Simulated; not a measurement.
# Ba2CaOsO6, PBE: a self-consistent calculation at fixed positions

Program: an electronic-structure code (development build), plane waves with its own PAW datasets. The cell is strained, with displaced atoms. It was generated, and needn't be a real material.

## Input

Lengths are in Å, energies in eV and positions fractional. Keys for the starting density, mixing and convergence are left out.

```yaml
crystal:
  lattice:
    - [-0.008071, 4.096616, 4.088563]
    - [4.117943, -0.032201, 4.112693]
    - [4.094889, 4.097691, -0.009146]
  atoms:
    - { symbol: Ba, position: [0.252697, 0.248759, 0.240179] }
    - { symbol: Ba, position: [0.726834, 0.786742, 0.756542] }
    - { symbol: Ca, position: [0.497253, 0.501516, 0.521142] }
    - { symbol: Os, position: [0.99663, 0.998817, 0.990294] }
    - { symbol: O, position: [0.787166, 0.235402, 0.214396] }
    - { symbol: O, position: [0.233296, 0.754089, 0.250307] }
    - { symbol: O, position: [0.229025, 0.73208, 0.777965] }
    - { symbol: O, position: [0.77158, 0.223596, 0.771695] }
    - { symbol: O, position: [0.230516, 0.234741, 0.76239] }
    - { symbol: O, position: [0.762, 0.779142, 0.217082] }
kpoints:
  mp_grid: { grid: [4, 4, 4], shift: [0.5, 0.5, 0.0] }
magnetization:
  spin_polarized: false
scf:
  occupations: { method: fermi_dirac }
  lower_state_search: "off"
hamiltonian:
  pseudopotentials: { kind: paw }
  xc: pbe
basis:
  ecutwfc: 420
```

## Result

- Free energy: -28512.1991 eV per cell, -2851.2199 eV per atom (its zero depends on the PAW datasets)
- Energy extrapolated to zero smearing: -28512.0944 eV per cell
- Valence electrons: 82
- k-points at the start of the run: 32
- Spin: not polarised

Electrons near each atom are the smooth valence density's integral over a sphere (radii in Å: Ba 1.40, Ca 1.40, Os 1.40, O 0.95). The spheres may overlap, only waves up to 11 Å⁻¹ are summed, and the values aren't ionic charges.

| Atom | Electrons |
|---|---|
| Ba 1 | 7.39 |
| Ba 2 | 7.40 |
| Ca 3 | 9.14 |
| Os 4 | 15.95 |
| O 5 | 5.71 |
| O 6 | 5.66 |
| O 7 | 5.73 |
| O 8 | 5.80 |
| O 9 | 5.72 |
| O 10 | 5.75 |

Long-wave Fourier components of the smooth valence density, as its integral over the cell times exp(-iG·r), in electrons:

| h k l | d, Å | Re | Im |
|---|---|---|---|
| 0 1 0 | 4.776 | 8.47 | 0.06 |
| 0 0 1 | 4.740 | 9.65 | 1.81 |
| 1 0 0 | 4.739 | 7.89 | -0.13 |
| 1 1 1 | 4.726 | 5.54 | 2.03 |
| 1 0 1 | 4.113 | 18.2 | 0.81 |
| 0 1 1 | 4.110 | 18.4 | -0.21 |
| 1 1 0 | 4.105 | 18.2 | 2.21 |
| 1 -1 0 | 2.918 | 12.0 | 4.06 |
| 0 1 -1 | 2.917 | 12.0 | -0.17 |
| 1 2 1 | 2.910 | 11.8 | -1.94 |
| 1 0 -1 | 2.899 | 12.4 | 2.27 |
| 1 1 2 | 2.897 | 11.6 | 0.52 |
| 2 1 1 | 2.894 | 11.8 | 0.39 |
| 1 -1 1 | 2.491 | 0.75 | 1.46 |

This state isn't known to be the ground state.
